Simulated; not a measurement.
# Pr2Pd10, PBE +U: a self-consistent calculation at fixed positions

Program: an electronic-structure code (development build), plane waves with its own PAW datasets. The cell is a known structure type with other elements put in, at an estimated volume. It was generated, and needn't be a real material.

## Input

Lengths are in Å, energies in eV and positions fractional. Keys for the starting density, mixing and convergence are left out.

```yaml
crystal:
  lattice:
    - [0.0, 9.17147896, 0.0]
    - [-2.6475804, 4.58573948, 4.34167523]
    - [2.6475804, 4.58573948, 4.34167523]
  atoms:
    - { symbol: Pr, position: [0.0, 0.0, 0.0] }
    - { symbol: Pr, position: [0.5, 0.5, 0.5] }
    - { symbol: Pd, position: [0.25, 0.25, 0.25] }
    - { symbol: Pd, position: [0.75, 0.75, 0.75] }
    - { symbol: Pd, position: [0.0, 0.0, 0.5] }
    - { symbol: Pd, position: [0.5, 0.5, 0.0] }
    - { symbol: Pd, position: [0.0, 0.5, 0.0] }
    - { symbol: Pd, position: [0.5, 0.0, 0.5] }
    - { symbol: Pd, position: [0.33335, 5.0e-05, 0.99995] }
    - { symbol: Pd, position: [0.83335, 0.50005, 0.49995] }
    - { symbol: Pd, position: [0.16665, 0.50005, 0.49995] }
    - { symbol: Pd, position: [0.66665, 5.0e-05, 0.99995] }
kpoints:
  mp_grid: { grid: [3, 4, 4], shift: [0.5, 0.0, 0.0] }
magnetization:
  spin_polarized: true
scf:
  occupations: { method: fermi_dirac }
hamiltonian:
  pseudopotentials: { kind: paw }
  xc: pbe
  hubbard:
    projectors: all-electron-ortho-atomic
    sites:
      - { species: Pd, l: d, u_eff: 1.68 }
      - { species: Pr, l: f, u_eff: 4.91 }
basis:
  ecutwfc: 420
```

## Result

- Free energy: -83597.7104 eV per cell, -6966.4759 eV per atom (its zero depends on the PAW datasets)
- Energy extrapolated to zero smearing: -83597.5688 eV per cell
- Valence electrons: 206
- k-points at the start of the run: 26 (the crystal's symmetry wasn't imposed)
- Spin: collinear

Electrons near each atom are the smooth valence density's integral over a sphere (radii in Å: Pr 1.40, Pd 1.40). The spheres may overlap, only waves up to 11 Å⁻¹ are summed, and the values aren't ionic charges. The spin moments are the program's own, from other spheres that don't overlap.

| Atom | Electrons | Spin moment, μB |
|---|---|---|
| Pr 1 | 10.28 | 2.00 |
| Pr 2 | 10.28 | 2.00 |
| Pd 3 | 17.51 | -0.02 |
| Pd 4 | 17.51 | -0.02 |
| Pd 5 | 17.51 | -0.02 |
| Pd 6 | 17.51 | -0.02 |
| Pd 7 | 17.51 | -0.02 |
| Pd 8 | 17.51 | -0.02 |
| Pd 9 | 17.50 | -0.02 |
| Pd 10 | 17.50 | -0.02 |
| Pd 11 | 17.50 | -0.02 |
| Pd 12 | 17.50 | -0.02 |

Long-wave Fourier components of the smooth valence density, as the integral over the cell of the density times exp(-iG·r), in electrons:

| h k l | d, Å | Re | Im |
|---|---|---|---|
| 1 0 1 | 4.586 | -42.1 | -0.01 |
| 1 1 0 | 4.586 | -42.1 | 0.01 |
| 2 1 1 | 4.586 | -42.1 | 0.00 |
| 0 1 1 | 4.342 | -12.3 | 0.00 |
| 1 0 -1 | 3.153 | 11.8 | 0.01 |
| 1 1 2 | 3.153 | 11.8 | -0.01 |
| 1 2 1 | 3.153 | 11.8 | 0.01 |
| 1 -1 0 | 3.153 | 11.8 | -0.01 |
| 2 0 0 | 3.153 | 11.8 | 0.00 |
| 2 2 2 | 3.153 | 11.9 | 0.00 |
| 0 1 -1 | 2.648 | 29.7 | -0.03 |
| 3 1 2 | 2.648 | 29.7 | 0.01 |
| 3 2 1 | 2.648 | 29.7 | -0.01 |
| 2 0 2 | 2.293 | 42.4 | -0.01 |

This state isn't known to be the ground state. An open f shell has many self-consistent states, and a run often ends in a higher one.
